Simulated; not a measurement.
# CaSiGePt2, PBE: a self-consistent calculation at fixed positions

Program: an electronic-structure code (development build), plane waves with its own PAW datasets. The cell is a crystal's, with a point defect. It was generated, and needn't be a real material.

## Input

Lengths are in Å, energies in eV and positions fractional. Keys for the starting density, mixing and convergence are left out.

```yaml
crystal:
  lattice:
    - [0.057737, 4.314445, -0.046535]
    - [4.048606, 0.057737, -0.097028]
    - [2.164507, 2.239488, -4.71403]
  atoms:
    - { symbol: Ca, position: [0.986008, 0.001534, 0.004736] }
    - { symbol: Si, position: [0.385682, 0.37635, 0.239506] }
    - { symbol: Ge, position: [0.606456, 0.62238, 0.772186] }
    - { symbol: Pt, position: [0.738497, 0.238265, 0.501923] }
    - { symbol: Pt, position: [0.258739, 0.760626, 0.504562] }
kpoints:
  mp_grid: { grid: [5, 5, 4], shift: [0.0, 0.5, 0.0] }
magnetization:
  spin_polarized: false
scf:
  occupations: { method: fermi_dirac }
  lower_state_search: "off"
hamiltonian:
  pseudopotentials: { kind: paw }
  xc: pbe
basis:
  ecutwfc: 420
```

## Result

- Free energy: -31796.5175 eV per cell, -6359.3035 eV per atom (its zero depends on the PAW datasets)
- Energy extrapolated to zero smearing: -31796.4760 eV per cell
- Valence electrons: 64
- k-points at the start of the run: 51
- Spin: not polarised

Electrons near each atom are the smooth valence density's integral over a sphere (radii in Å: Ca 1.40, Si 1.40, Ge 1.40, Pt 1.40). The spheres may overlap, only waves up to 11 Å⁻¹ are summed, and the values aren't ionic charges.

| Atom | Electrons |
|---|---|
| Ca 1 | 8.62 |
| Si 2 | 4.15 |
| Ge 3 | 13.81 |
| Pt 4 | 17.33 |
| Pt 5 | 17.34 |

Long-wave Fourier components of the smooth valence density, as its integral over the cell times exp(-iG·r), in electrons:

| h k l | d, Å | Re | Im |
|---|---|---|---|
| 0 0 1 | 4.638 | -19.5 | 9.58 |
| 1 0 1 | 3.943 | -0.59 | -5.89 |
| 1 0 0 | 3.879 | -4.95 | 6.16 |
| 0 1 1 | 3.773 | -5.28 | -5.71 |
| 0 1 0 | 3.644 | -0.56 | 6.18 |
| 1 1 1 | 2.990 | -5.13 | 0.38 |
| 1 -1 0 | 2.911 | -5.27 | 1.31 |
| 1 1 2 | 2.572 | 24.4 | 7.66 |
| 1 0 2 | 2.538 | 8.79 | -6.46 |
| 0 1 2 | 2.514 | 10.9 | -7.45 |
| 1 -1 -1 | 2.488 | 24.5 | -6.79 |
| 1 0 -1 | 2.488 | 10.3 | 7.58 |
| 1 1 0 | 2.458 | 23.1 | -7.39 |
| 1 -1 1 | 2.444 | 22.3 | 8.06 |

This state isn't known to be the ground state.
